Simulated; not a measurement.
# Pt8U8, r2SCAN: a self-consistent calculation at fixed positions

Program: an electronic-structure code (development build), plane waves with its own PAW datasets. The cell matches entry 1538051 of the Crystallography Open Database, at 1.025 times its volume per atom.

## Input

Lengths are in Å, energies in eV and positions fractional. Keys for the starting density, mixing and convergence are left out.

```yaml
crystal:
  lattice:
    - [5.74666158, 0.0, 0.0]
    - [0.0, 10.84808396, 0.0]
    - [-0.98328404, 0.0, 5.69261272]
  atoms:
    - { symbol: Pt, position: [0.869, 0.42, 0.422] }
    - { symbol: Pt, position: [0.131, 0.92, 0.578] }
    - { symbol: U, position: [0.877, 0.688, 0.369] }
    - { symbol: U, position: [0.123, 0.188, 0.631] }
    - { symbol: Pt, position: [0.65, 0.25, 0.659] }
    - { symbol: Pt, position: [0.35, 0.75, 0.341] }
    - { symbol: Pt, position: [0.388, 0.441, 0.856] }
    - { symbol: Pt, position: [0.612, 0.941, 0.144] }
    - { symbol: Pt, position: [0.07, 0.248, 0.091] }
    - { symbol: Pt, position: [0.93, 0.748, 0.909] }
    - { symbol: U, position: [0.398, 0.722, 0.858] }
    - { symbol: U, position: [0.602, 0.222, 0.142] }
    - { symbol: U, position: [0.101, 0.0, 0.053] }
    - { symbol: U, position: [0.899, 0.5, 0.947] }
    - { symbol: U, position: [0.627, 0.979, 0.622] }
    - { symbol: U, position: [0.373, 0.479, 0.378] }
kpoints:
  mp_grid: { grid: [3, 2, 3], shift: [0.5, 0.0, 0.5] }
magnetization:
  spin_polarized: false
scf:
  occupations: { method: fermi_dirac }
  lower_state_search: standard
hamiltonian:
  pseudopotentials: { kind: paw }
  xc: r2scan
basis:
  ecutwfc: 500
```

## Result

- Free energy: -213092.9335 eV per cell, -13318.3083 eV per atom (its zero depends on the PAW datasets)
- Energy extrapolated to zero smearing: -213092.0803 eV per cell
- Valence electrons: 256
- k-points at the start of the run: 10
- Spin: not polarised

Electrons near each atom are the smooth valence density's integral over a sphere (radii in Å: Pt 1.40, U 1.40). The spheres may overlap, only waves up to 11 Å⁻¹ are summed, and the values aren't ionic charges.

| Atom | Electrons |
|---|---|
| Pt 1 | 17.21 |
| Pt 2 | 17.21 |
| U 3 | 10.90 |
| U 4 | 10.90 |
| Pt 5 | 17.18 |
| Pt 6 | 17.18 |
| Pt 7 | 17.12 |
| Pt 8 | 17.12 |
| Pt 9 | 17.25 |
| Pt 10 | 17.25 |
| U 11 | 10.90 |
| U 12 | 10.90 |
| U 13 | 10.93 |
| U 14 | 10.93 |
| U 15 | 10.88 |
| U 16 | 10.88 |

Long-wave Fourier components of the smooth valence density, as the integral over the cell of the density times exp(-iG·r), in electrons:

| h k l | d, Å | Re | Im |
|---|---|---|---|
| 0 0 1 | 5.693 | 4.80 | 0.00 |
| 1 0 0 | 5.663 | 7.74 | 0.00 |
| 0 2 0 | 5.424 | -15.7 | 29.6 |
| 0 1 1 | 5.041 | 7.26 | 0.12 |
| 0 1 -1 | 5.041 | -7.26 | -0.12 |
| 1 1 0 | 5.020 | 12.1 | -2.19 |
| 1 -1 0 | 5.020 | -12.1 | -2.19 |
| 1 0 -1 | 4.407 | 1.56 | 0.00 |
| 1 1 -1 | 4.083 | -1.95 | -3.67 |
| 1 -1 -1 | 4.083 | 1.95 | -3.67 |
| 0 2 1 | 3.927 | -6.14 | -8.23 |
| 0 2 -1 | 3.927 | -6.14 | -8.23 |
| 1 2 0 | 3.917 | -7.78 | -5.52 |
| 1 -2 0 | 3.917 | -7.78 | 5.52 |

This state isn't known to be the ground state.
